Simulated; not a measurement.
# LaRbO2, LDA: a self-consistent calculation at fixed positions

Program: an electronic-structure code (development build), plane waves with its own PAW datasets. The cell is a slab in vacuum. It was generated, and needn't be a real material.

## Input

Lengths are in Å, energies in eV and positions fractional. Keys for the starting density, mixing and convergence are left out.

```yaml
crystal:
  lattice:
    - [3.688979, 0.0, 0.0]
    - [-2.415285, 9.03381, 0.0]
    - [0.0, 0.0, 14.918974]
  atoms:
    - { symbol: La, position: [0.408255, 0.538961, 0.033797] }
    - { symbol: Rb, position: [0.787029, 0.163422, 0.123] }
    - { symbol: O, position: [0.945539, 0.524157, 0.137379] }
    - { symbol: O, position: [0.557845, 0.796384, 0.103401] }
kpoints:
  mp_grid: { grid: [5, 2, 1], shift: [0.0, 0.5, 0.0] }
magnetization:
  spin_polarized: false
scf:
  occupations: { method: gaussian, width: 0.1055 }
  lower_state_search: "off"
hamiltonian:
  pseudopotentials: { kind: paw }
  xc: lda
basis:
  ecutwfc: 420
```

## Result

- Free energy: -10354.4006 eV per cell, -2588.6002 eV per atom (its zero depends on the PAW datasets)
- Energy extrapolated to zero smearing: -10354.3884 eV per cell
- Valence electrons: 32
- k-points at the start of the run: 5
- Spin: not polarised

Electrons near each atom are the smooth valence density's integral over a sphere (radii in Å: La 1.40, Rb 1.40, O 0.95). The spheres may overlap, only waves up to 11 Å⁻¹ are summed, and the values aren't ionic charges.

| Atom | Electrons |
|---|---|
| La 1 | 8.22 |
| Rb 2 | 7.42 |
| O 3 | 5.44 |
| O 4 | 5.29 |

Long-wave Fourier components of the smooth valence density, as its integral over the cell times exp(-iG·r), in electrons:

| h k l | d, Å | Re | Im |
|---|---|---|---|
| 0 0 1 | 14.919 | 25.0 | -16.5 |
| 0 1 0 | 9.034 | -9.28 | 2.42 |
| 0 1 1 | 7.728 | -7.79 | 5.34 |
| 0 1 -1 | 7.728 | -8.37 | -0.04 |
| 0 0 2 | 7.460 | 8.98 | -23.0 |
| 0 1 2 | 5.752 | -4.19 | 6.54 |
| 0 1 -2 | 5.752 | -6.59 | -0.87 |
| 0 0 3 | 4.973 | -5.39 | -17.3 |
| 0 2 0 | 4.517 | 3.67 | -6.71 |
| 0 1 3 | 4.356 | -0.70 | 4.98 |
| 0 1 -3 | 4.356 | -5.53 | -0.72 |
| 0 2 1 | 4.323 | -0.30 | -5.53 |
| 0 2 -1 | 4.323 | 6.88 | -4.57 |
| 0 2 2 | 3.864 | -1.99 | -1.74 |

This state isn't known to be the ground state.
